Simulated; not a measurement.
# CeSr7S8, r2SCAN +U: a self-consistent calculation at fixed positions

Program: an electronic-structure code (development build), plane waves with its own PAW datasets. The cell is a crystal's, with a point defect. It was generated, and needn't be a real material.

## Input

Lengths are in Å, energies in eV and positions fractional. Keys for the starting density, mixing and convergence are left out.

```yaml
crystal:
  lattice:
    - [0.0, 6.04232461, 6.04232461]
    - [6.04232461, 0.0, 6.04232461]
    - [6.04232461, 6.04232461, 0.0]
  atoms:
    - { symbol: Ce, position: [0.0, 0.0, 0.0], spin: 1.0 }
    - { symbol: Sr, position: [0.0, 0.0, 0.5] }
    - { symbol: Sr, position: [0.0, 0.5, 0.0] }
    - { symbol: Sr, position: [0.0, 0.5, 0.5] }
    - { symbol: Sr, position: [0.5, 0.0, 0.0] }
    - { symbol: Sr, position: [0.5, 0.0, 0.5] }
    - { symbol: Sr, position: [0.5, 0.5, 0.0] }
    - { symbol: Sr, position: [0.5, 0.5, 0.5] }
    - { symbol: S, position: [0.25, 0.25, 0.25] }
    - { symbol: S, position: [0.25, 0.25, 0.75] }
    - { symbol: S, position: [0.25, 0.75, 0.25] }
    - { symbol: S, position: [0.25, 0.75, 0.75] }
    - { symbol: S, position: [0.75, 0.25, 0.25] }
    - { symbol: S, position: [0.75, 0.25, 0.75] }
    - { symbol: S, position: [0.75, 0.75, 0.25] }
    - { symbol: S, position: [0.75, 0.75, 0.75] }
kpoints:
  mp_grid: { grid: [3, 3, 3], shift: [0.0, 0.0, 0.0] }
magnetization:
  spin_polarized: true
scf:
  occupations: { method: fermi_dirac, width: 0.0331 }
hamiltonian:
  pseudopotentials: { kind: paw }
  xc: r2scan
  hubbard:
    projectors: all-electron-ortho-atomic
    sites: [{ species: Ce, l: f, u_eff: 4.41 }]
basis:
  ecutwfc: 500
total_charge: 1
```

## Result

- Free energy: -38768.9987 eV per cell, -2423.0624 eV per atom (its zero depends on the PAW datasets)
- Energy extrapolated to zero smearing: -38768.9987 eV per cell
- Valence electrons: 129
- k-points at the start of the run: 4
- Spin: collinear
- Total spin moment of the cell: about 1.0 μB

Electrons near each atom are the smooth valence density's integral over a sphere (radii in Å: Ce 1.40, Sr 1.40, S 1.32). The spheres may overlap, only waves up to 11 Å⁻¹ are summed, and the values aren't ionic charges. The spin moments are the program's own, from other spheres that don't overlap.

| Atom | Electrons | Spin moment, μB |
|---|---|---|
| Ce 1 | 9.09 | 1.00 |
| Sr 2 | 8.00 | 0.00 |
| Sr 3 | 8.00 | 0.00 |
| Sr 4 | 8.00 | 0.00 |
| Sr 5 | 8.00 | 0.00 |
| Sr 6 | 8.00 | 0.00 |
| Sr 7 | 8.00 | 0.00 |
| Sr 8 | 7.99 | 0.00 |
| S 9 | 5.37 | 0.00 |
| S 10 | 5.37 | -0.01 |
| S 11 | 5.37 | -0.01 |
| S 12 | 5.37 | -0.01 |
| S 13 | 5.37 | -0.01 |
| S 14 | 5.37 | -0.01 |
| S 15 | 5.37 | -0.01 |
| S 16 | 5.37 | 0.00 |

Eigenvalues of the Hubbard occupation matrices (spin up; spin down):

- Ce 1 4f: 0.00 0.00 0.00 0.02 0.02 0.02 1.00; 0.00 0.00 0.00 0.00 0.01 0.01 0.01

Long-wave Fourier components of the smooth valence density, as its integral over the cell times exp(-iG·r), in electrons:

| h k l | d, Å | Re | Im |
|---|---|---|---|
| 0 0 1 | 6.977 | 1.34 | 0.00 |
| 0 1 0 | 6.977 | 1.34 | 0.00 |
| 1 0 0 | 6.977 | 1.34 | 0.00 |
| 1 1 1 | 6.977 | 1.34 | 0.00 |
| 0 1 1 | 6.042 | 1.00 | 0.00 |
| 1 0 1 | 6.042 | 1.00 | 0.00 |
| 1 1 0 | 6.042 | 1.00 | 0.00 |
| 0 1 -1 | 4.273 | 0.62 | 0.00 |
| 1 0 -1 | 4.273 | 0.62 | 0.00 |
| 1 1 2 | 4.273 | 0.62 | 0.00 |
| 1 2 1 | 4.273 | 0.62 | 0.00 |
| 1 -1 0 | 4.273 | 0.62 | 0.00 |
| 2 1 1 | 4.273 | 0.62 | 0.00 |
| 0 1 2 | 3.644 | 0.28 | 0.00 |

This state isn't known to be the ground state. An open f shell has many self-consistent states, and a run often ends in a higher one.
